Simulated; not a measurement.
# Mg2Sn2Cu2KCd2Au, PBE: a self-consistent calculation at fixed positions

Program: an electronic-structure code (development build), plane waves with its own PAW datasets. The cell is a stack of two films. It was generated, and needn't be a real material.

## Input

Lengths are in Å, energies in eV and positions fractional. Keys for the starting density, mixing and convergence are left out.

```yaml
crystal:
  lattice:
    - [4.701316, 0.009522, 0.009636]
    - [2.358905, 4.105006, 0.020244]
    - [0.023443, 0.043334, 11.307111]
  atoms:
    - { symbol: Mg, position: [0.140544, 0.039403, 0.221468] }
    - { symbol: Mg, position: [0.47057, 0.371395, 0.484863] }
    - { symbol: Sn, position: [0.81236, 0.678071, 0.14113] }
    - { symbol: Sn, position: [0.118345, 0.058394, 0.415104] }
    - { symbol: Cu, position: [0.4771, 0.377363, 0.069894] }
    - { symbol: Cu, position: [0.820661, 0.691929, 0.337294] }
    - { symbol: K, position: [0.990711, 0.226113, 0.732869] }
    - { symbol: Cd, position: [0.298519, 0.601274, 0.832442] }
    - { symbol: Cd, position: [0.632321, 0.90576, 0.626176] }
    - { symbol: Au, position: [0.64335, 0.911782, 0.936678] }
kpoints:
  mp_grid: { grid: [5, 5, 2], shift: [0.0, 0.5, 0.5] }
magnetization:
  spin_polarized: false
scf:
  occupations: { method: fermi_dirac }
  lower_state_search: "off"
hamiltonian:
  pseudopotentials: { kind: paw }
  xc: pbe
basis:
  ecutwfc: 420
```

## Result

- Free energy: -60338.0920 eV per cell, -6033.8092 eV per atom (its zero depends on the PAW datasets)
- Energy extrapolated to zero smearing: -60338.0321 eV per cell
- Valence electrons: 154
- k-points at the start of the run: 25
- Spin: not polarised

Electrons near each atom are the smooth valence density's integral over a sphere (radii in Å: Mg 1.40, Sn 1.40, Cu 1.40, K 1.40, Cd 1.40, Au 1.40). The spheres may overlap, only waves up to 11 Å⁻¹ are summed, and the values aren't ionic charges.

| Atom | Electrons |
|---|---|
| Mg 1 | 9.31 |
| Mg 2 | 9.04 |
| Sn 3 | 12.58 |
| Sn 4 | 12.53 |
| Cu 5 | 18.41 |
| Cu 6 | 18.65 |
| K 7 | 8.03 |
| Cd 8 | 18.74 |
| Cd 9 | 18.78 |
| Au 10 | 17.91 |

Long-wave Fourier components of the smooth valence density, as its integral over the cell times exp(-iG·r), in electrons:

| h k l | d, Å | Re | Im |
|---|---|---|---|
| 0 0 1 | 11.307 | 8.17 | -5.18 |
| 0 0 2 | 5.653 | 1.96 | 7.19 |
| 0 1 0 | 4.100 | 3.54 | 21.3 |
| 1 1 0 | 4.086 | -19.1 | 15.8 |
| 1 0 0 | 4.072 | -18.7 | 15.5 |
| 0 1 1 | 3.864 | -16.0 | 7.34 |
| 1 1 1 | 3.852 | -3.35 | 24.7 |
| 0 1 -1 | 3.845 | -15.2 | -3.38 |
| 1 1 -1 | 3.833 | 19.3 | 9.73 |
| 1 0 -1 | 3.831 | -25.8 | 15.7 |
| 1 0 1 | 3.830 | -7.91 | -21.7 |
| 0 0 3 | 3.769 | 2.97 | -8.68 |
| 0 1 2 | 3.331 | -14.0 | -17.6 |
| 1 1 2 | 3.323 | 5.50 | 25.8 |

This state isn't known to be the ground state.
